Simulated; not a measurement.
# Ni2Co2Li2O8, PBE +U: a self-consistent calculation at fixed positions

Program: an electronic-structure code (development build), plane waves with its own PAW datasets. The cell is a known structure type with other elements put in, at an estimated volume. It was generated, and needn't be a real material.

## Input

Lengths are in Å, energies in eV and positions fractional. Keys for the starting density, mixing and convergence are left out.

```yaml
crystal:
  lattice:
    - [0.0, 5.71377242, 0.0]
    - [5.55838944, 0.0, 0.0]
    - [2.77919472, 2.85688671, -4.30253957]
  atoms:
    - { symbol: Ni, position: [0.637, 0.387, 0.226], spin: -2.0 }
    - { symbol: Ni, position: [0.363, 0.613, 0.774], spin: -2.0 }
    - { symbol: Co, position: [0.0, 0.0, 0.0], spin: 3.0 }
    - { symbol: Co, position: [0.5, 0.0, 0.0], spin: 3.0 }
    - { symbol: Li, position: [0.0, 0.0, 0.5] }
    - { symbol: Li, position: [0.0, 0.5, 0.5] }
    - { symbol: O, position: [0.285, 0.275, 0.45] }
    - { symbol: O, position: [0.765, 0.275, 0.45] }
    - { symbol: O, position: [0.715, 0.725, 0.55] }
    - { symbol: O, position: [0.235, 0.725, 0.55] }
    - { symbol: O, position: [0.25, 0.23, 0.0] }
    - { symbol: O, position: [0.25, 0.77, 0.0] }
    - { symbol: O, position: [0.75, 0.23, 0.0] }
    - { symbol: O, position: [0.75, 0.77, 0.0] }
kpoints:
  mp_grid: { grid: [4, 4, 4], shift: [0.0, 0.0, 0.5] }
magnetization:
  spin_polarized: true
scf:
  occupations: { method: fermi_dirac }
hamiltonian:
  pseudopotentials: { kind: paw }
  xc: pbe
  hubbard:
    projectors: all-electron-ortho-atomic
    sites:
      - { species: Co, l: d, u_eff: 4.6 }
      - { species: Ni, l: d, u_eff: 6.33 }
basis:
  ecutwfc: 420
```

## Result

- Free energy: -26861.1072 eV per cell, -1918.6505 eV per atom (its zero depends on the PAW datasets)
- Energy extrapolated to zero smearing: -26861.0086 eV per cell
- Valence electrons: 124
- k-points at the start of the run: 32 (the crystal's symmetry wasn't imposed)
- Spin: collinear
- Total spin moment of the cell: about -3.2 μB

Electrons near each atom are the smooth valence density's integral over a sphere (radii in Å: Ni 1.38, Co 1.39, Li 1.40, O 0.95). The spheres may overlap, only waves up to 11 Å⁻¹ are summed, and the values aren't ionic charges. The spin moments are the program's own, from other spheres that don't overlap.

| Atom | Electrons | Spin moment, μB |
|---|---|---|
| Ni 1 | 19.61 | -1.76 |
| Ni 2 | 19.61 | -1.76 |
| Co 3 | 17.04 | 1.88 |
| Co 4 | 17.04 | 1.89 |
| Li 5 | 3.45 | -0.01 |
| Li 6 | 3.45 | -0.01 |
| O 7 | 5.64 | -0.45 |
| O 8 | 5.64 | -0.45 |
| O 9 | 5.64 | -0.45 |
| O 10 | 5.64 | -0.45 |
| O 11 | 5.72 | -0.26 |
| O 12 | 5.72 | -0.26 |
| O 13 | 5.72 | -0.26 |
| O 14 | 5.72 | -0.26 |

Long-wave Fourier components of the smooth valence density, as its integral over the cell times exp(-iG·r), in electrons:

| h k l | d, Å | Re | Im |
|---|---|---|---|
| 1 0 1 | 4.760 | 17.0 | 0.00 |
| 1 0 0 | 4.760 | -17.0 | 0.00 |
| 0 1 0 | 4.669 | 4.82 | 0.00 |
| 0 1 1 | 4.669 | 4.82 | 0.00 |
| 0 0 1 | 4.303 | 29.4 | 0.00 |
| 1 1 2 | 2.923 | -26.3 | 0.00 |
| 1 -1 1 | 2.923 | -26.3 | 0.00 |
| 1 1 0 | 2.923 | 26.3 | 0.00 |
| 1 -1 -1 | 2.923 | 26.3 | 0.00 |
| 2 0 1 | 2.857 | -5.77 | 0.00 |
| 0 2 1 | 2.779 | 46.3 | 0.00 |
| 1 0 2 | 2.563 | 23.4 | 0.00 |
| 1 0 -1 | 2.563 | -23.3 | 0.00 |
| 0 1 2 | 2.549 | 44.9 | 0.00 |

This state isn't known to be the ground state.
